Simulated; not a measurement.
# Ba2BiYO6, PBE: a self-consistent calculation at fixed positions

Program: an electronic-structure code (development build), plane waves with its own PAW datasets. The cell matches entry 2002487 of the Crystallography Open Database, at 1.004 times its volume per atom.

## Input

Lengths are in Å, energies in eV and positions fractional. Keys for the starting density, mixing and convergence are left out.

```yaml
crystal:
  lattice:
    - [0.0, 4.290531, 4.290531]
    - [4.290531, 0.0, 4.290531]
    - [4.290531, 4.290531, 0.0]
  atoms:
    - { symbol: Ba, position: [0.25, 0.25, 0.25] }
    - { symbol: Ba, position: [0.75, 0.75, 0.75] }
    - { symbol: Bi, position: [0.0, 0.0, 0.0] }
    - { symbol: "Y", position: [0.5, 0.5, 0.5] }
    - { symbol: O, position: [0.754, 0.246, 0.246] }
    - { symbol: O, position: [0.246, 0.754, 0.246] }
    - { symbol: O, position: [0.246, 0.754, 0.754] }
    - { symbol: O, position: [0.754, 0.246, 0.754] }
    - { symbol: O, position: [0.246, 0.246, 0.754] }
    - { symbol: O, position: [0.754, 0.754, 0.246] }
kpoints:
  mp_grid: { grid: [4, 4, 4], shift: [0.0, 0.0, 0.0] }
magnetization:
  spin_polarized: false
scf:
  occupations: { method: fermi_dirac, width: 0.0574 }
  lower_state_search: "off"
hamiltonian:
  pseudopotentials: { kind: paw }
  xc: pbe
basis:
  ecutwfc: 420
```

## Result

- Free energy: -31558.1020 eV per cell, -3155.8102 eV per atom (its zero depends on the PAW datasets)
- Energy extrapolated to zero smearing: -31558.1020 eV per cell
- Valence electrons: 82
- k-points at the start of the run: 8
- Spin: not polarised

Electrons near each atom are the smooth valence density's integral over a sphere (radii in Å: Ba 1.40, Bi 1.40, Y 1.40, O 0.95). The spheres may overlap, only waves up to 11 Å⁻¹ are summed, and the values aren't ionic charges.

| Atom | Electrons |
|---|---|
| Ba 1 | 7.34 |
| Ba 2 | 7.34 |
| Bi 3 | 13.16 |
| Y 4 | 9.31 |
| O 5 | 5.68 |
| O 6 | 5.68 |
| O 7 | 5.68 |
| O 8 | 5.68 |
| O 9 | 5.68 |
| O 10 | 5.68 |

Long-wave Fourier components of the smooth valence density, as its integral over the cell times exp(-iG·r), in electrons:

| h k l | d, Å | Re | Im |
|---|---|---|---|
| 0 0 1 | 4.954 | 4.12 | 0.00 |
| 0 1 0 | 4.954 | 4.12 | 0.00 |
| 1 0 0 | 4.954 | 4.12 | 0.00 |
| 1 1 1 | 4.954 | 4.12 | 0.00 |
| 0 1 1 | 4.290 | 17.1 | 0.00 |
| 1 0 1 | 4.290 | 17.1 | 0.00 |
| 1 1 0 | 4.290 | 17.1 | 0.00 |
| 0 1 -1 | 3.034 | 11.0 | 0.00 |
| 1 0 -1 | 3.034 | 11.0 | 0.00 |
| 1 1 2 | 3.034 | 11.0 | 0.00 |
| 1 2 1 | 3.034 | 11.0 | 0.00 |
| 1 -1 0 | 3.034 | 11.0 | 0.00 |
| 2 1 1 | 3.034 | 11.0 | 0.00 |
| 1 1 -1 | 2.587 | 1.98 | 0.00 |

This state isn't known to be the ground state.
